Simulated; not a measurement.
# Ag2In4, PBE: a self-consistent calculation at fixed positions

Program: an electronic-structure code (development build), plane waves with its own PAW datasets. The cell is strained, with displaced atoms. It was generated, and needn't be a real material.

## Input

Lengths are in Å, energies in eV and positions fractional. Keys for the starting density, mixing and convergence are left out.

```yaml
crystal:
  lattice:
    - [-0.01983, -0.034981, 5.670152]
    - [3.53853, -3.565313, 2.844362]
    - [3.451013, 3.457966, -2.868668]
  atoms:
    - { symbol: Ag, position: [0.257584, 0.997211, 0.998141] }
    - { symbol: Ag, position: [0.751434, 0.993353, 0.992892] }
    - { symbol: In, position: [0.662536, 0.501078, 0.82078] }
    - { symbol: In, position: [0.149956, 0.182184, 0.491828] }
    - { symbol: In, position: [0.334753, 0.499869, 0.187501] }
    - { symbol: In, position: [0.848362, 0.806806, 0.503544] }
kpoints:
  mp_grid: { grid: [4, 4, 4], shift: [0.5, 0.5, 0.0] }
magnetization:
  spin_polarized: false
scf:
  occupations: { method: fermi_dirac }
  lower_state_search: "off"
hamiltonian:
  pseudopotentials: { kind: paw }
  xc: pbe
basis:
  ecutwfc: 420
```

## Result

- Free energy: -37572.7351 eV per cell, -6262.1225 eV per atom (its zero depends on the PAW datasets)
- Energy extrapolated to zero smearing: -37572.6881 eV per cell
- Valence electrons: 90
- k-points at the start of the run: 32
- Spin: not polarised

Electrons near each atom are the smooth valence density's integral over a sphere (radii in Å: Ag 1.40, In 1.40). The spheres may overlap, only waves up to 11 Å⁻¹ are summed, and the values aren't ionic charges.

| Atom | Electrons |
|---|---|
| Ag 1 | 18.10 |
| Ag 2 | 18.10 |
| In 3 | 11.38 |
| In 4 | 11.38 |
| In 5 | 11.38 |
| In 6 | 11.38 |

Long-wave Fourier components of the smooth valence density, as its integral over the cell times exp(-iG·r), in electrons:

| h k l | d, Å | Re | Im |
|---|---|---|---|
| 0 1 0 | 5.018 | 19.5 | 1.30 |
| 0 0 1 | 4.866 | 19.9 | 0.39 |
| 1 1 -1 | 4.429 | -0.82 | -0.07 |
| 1 0 -1 | 4.418 | 0.30 | 0.49 |
| 1 1 0 | 4.387 | -1.28 | -0.36 |
| 1 0 0 | 4.376 | 0.74 | -0.01 |
| 0 1 1 | 3.494 | 13.8 | 1.47 |
| 0 1 -1 | 3.493 | 15.1 | -0.23 |
| 2 1 -1 | 2.835 | 4.48 | 2.35 |
| 1 2 -1 | 2.772 | 21.2 | 1.05 |
| 1 -1 -1 | 2.764 | -21.4 | 0.28 |
| 1 2 0 | 2.762 | -21.8 | -1.07 |
| 1 -1 0 | 2.753 | 20.5 | -0.30 |
| 1 1 -2 | 2.727 | -21.6 | -0.87 |

This state isn't known to be the ground state.
